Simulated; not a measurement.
# K2Ge2Sn2, a composed functional: a self-consistent calculation at fixed positions

Program: an electronic-structure code (development build), plane waves with its own PAW datasets. The cell is a known structure type with other elements put in, at an estimated volume. It was generated, and needn't be a real material.

## Input

Lengths are in Å, energies in eV and positions fractional. Keys for the starting density, mixing and convergence are left out.

```yaml
crystal:
  lattice:
    - [2.111057, 3.656458, 0.0]
    - [-2.111057, 3.656458, 0.0]
    - [0.0, 0.0, 12.754669]
  atoms:
    - { symbol: K, position: [0.3333, 0.3334, 0.7018] }
    - { symbol: K, position: [0.6666, 0.6667, 0.2018] }
    - { symbol: Ge, position: [0.0, 0.0, 0.0] }
    - { symbol: Ge, position: [0.0, 0.0, 0.5] }
    - { symbol: Sn, position: [0.3333, 0.3334, 0.3923] }
    - { symbol: Sn, position: [0.6666, 0.6667, 0.8923] }
kpoints:
  mp_grid: { grid: [3, 3, 1], shift: [0, 0, 0] }
magnetization:
  spin_polarized: false
scf:
  occupations: { method: methfessel_paxton, width: 0.0357 }
hamiltonian:
  pseudopotentials: { kind: paw }
  xc:
    exchange: pbe
    correlation: pbe
    exx: { coeff: 0.417, omega: 0.21 }
basis:
  ecutwfc: 420
```

## Result

The hybrid ran on the mesh above. Its free energy and density were then corrected to a 5×5×2 mesh, by adding the change that a PBE run showed between the two meshes.

- Free energy: -23733.2379 eV per cell, -3955.5396 eV per atom (its zero depends on the PAW datasets)
- Valence electrons: 74
- k-points at the start of the run: 4
- Spin: not polarised

Electrons near each atom are the smooth valence density's integral over a sphere (radii in Å: K 1.40, Ge 1.40, Sn 1.40). The spheres may overlap, only waves up to 11 Å⁻¹ are summed, and the values aren't ionic charges.

| Atom | Electrons |
|---|---|
| K 1 | 7.84 |
| K 2 | 7.84 |
| Ge 3 | 12.71 |
| Ge 4 | 12.71 |
| Sn 5 | 12.18 |
| Sn 6 | 12.18 |

Long-wave Fourier components of the smooth valence density, as its integral over the cell times exp(-iG·r), in electrons:

| h k l | d, Å | Re | Im |
|---|---|---|---|
| 0 0 2 | 6.377 | 18.2 | 15.1 |
| 1 1 0 | 3.656 | 6.05 | 0.00 |
| 0 1 0 | 3.656 | 6.02 | 0.00 |
| 1 0 0 | 3.656 | 6.02 | 0.00 |
| 1 1 1 | 3.515 | 0.62 | -15.4 |
| 1 1 -1 | 3.515 | -0.62 | -15.4 |
| 0 1 1 | 3.515 | -0.60 | 15.4 |
| 0 1 -1 | 3.515 | 0.61 | 15.4 |
| 1 0 1 | 3.515 | -0.61 | 15.4 |
| 1 0 -1 | 3.515 | 0.60 | 15.4 |
| 0 0 4 | 3.189 | 8.13 | 16.8 |
| 1 1 2 | 3.172 | 22.4 | -5.33 |
| 1 1 -2 | 3.172 | 22.4 | 5.33 |
| 0 1 2 | 3.172 | 22.4 | -5.34 |

This state isn't known to be the ground state.
